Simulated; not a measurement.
# Tl4O6P2, PBE: a self-consistent calculation at fixed positions

Program: an electronic-structure code (development build), plane waves with its own PAW datasets. The cell is a known structure type with other elements put in, then strained and with its atoms displaced. It was generated, and needn't be a real material.

## Input

Lengths are in Å, energies in eV and positions fractional. Keys for the starting density, mixing and convergence are left out.

```yaml
crystal:
  lattice:
    - [-0.038961, 5.395838, 0.063044]
    - [6.327588, -2.743386, -0.118468]
    - [-2.226854, 2.639805, -6.170903]
  atoms:
    - { symbol: Tl, position: [0.055414, 0.828925, 0.686839] }
    - { symbol: Tl, position: [0.935619, 0.179872, 0.316192] }
    - { symbol: Tl, position: [0.379172, 0.491137, 0.742035] }
    - { symbol: Tl, position: [0.63087, 0.521947, 0.265265] }
    - { symbol: O, position: [0.407194, 0.211788, 0.986139] }
    - { symbol: O, position: [0.184317, 0.823768, 0.006667] }
    - { symbol: O, position: [0.619878, 0.804041, 0.994316] }
    - { symbol: O, position: [0.833443, 0.20856, 0.004193] }
    - { symbol: O, position: [0.655153, 0.996626, 0.662763] }
    - { symbol: O, position: [0.325642, 0.974857, 0.3182] }
    - { symbol: P, position: [0.62192, 0.13623, 0.891862] }
    - { symbol: P, position: [0.386537, 0.859802, 0.105803] }
kpoints:
  mp_grid: { grid: [4, 3, 3], shift: [0.5, 0.5, 0.0] }
magnetization:
  spin_polarized: false
scf:
  occupations: { method: gaussian, width: 0.0475 }
  lower_state_search: "off"
hamiltonian:
  pseudopotentials: { kind: paw }
  xc: pbe
basis:
  ecutwfc: 420
```

## Result

- Free energy: -50684.8788 eV per cell, -4223.7399 eV per atom (its zero depends on the PAW datasets)
- Energy extrapolated to zero smearing: -50684.8763 eV per cell
- Valence electrons: 98
- k-points at the start of the run: 18
- Spin: not polarised

Electrons near each atom are the smooth valence density's integral over a sphere (radii in Å: Tl 1.40, O 0.95, P 1.39). The spheres may overlap, only waves up to 11 Å⁻¹ are summed, and the values aren't ionic charges.

| Atom | Electrons |
|---|---|
| Tl 1 | 11.18 |
| Tl 2 | 11.17 |
| Tl 3 | 11.25 |
| Tl 4 | 11.24 |
| O 5 | 6.16 |
| O 6 | 6.03 |
| O 7 | 6.13 |
| O 8 | 5.97 |
| O 9 | 5.87 |
| O 10 | 6.05 |
| P 11 | 10.80 |
| P 12 | 11.67 |

Long-wave Fourier components of the smooth valence density, as its integral over the cell times exp(-iG·r), in electrons:

| h k l | d, Å | Re | Im |
|---|---|---|---|
| 0 0 1 | 6.231 | 12.8 | 0.12 |
| 0 1 0 | 5.971 | 11.4 | 1.14 |
| 0 1 -1 | 5.237 | 13.6 | -0.98 |
| 1 0 0 | 4.797 | -9.19 | 1.11 |
| 1 -1 1 | 4.794 | -8.82 | 1.01 |
| 1 -1 0 | 4.437 | 1.24 | 0.13 |
| 1 0 1 | 4.323 | -0.89 | -1.60 |
| 0 1 1 | 3.749 | -6.61 | -0.52 |
| 1 0 -1 | 3.432 | -15.6 | 0.66 |
| 1 -1 2 | 3.376 | -16.0 | 1.28 |
| 1 -2 1 | 3.341 | 19.3 | 1.14 |
| 1 1 0 | 3.293 | 18.3 | -1.76 |
| 0 1 -2 | 3.221 | -1.10 | -0.20 |
| 0 0 2 | 3.115 | -9.91 | 0.72 |

This state isn't known to be the ground state.
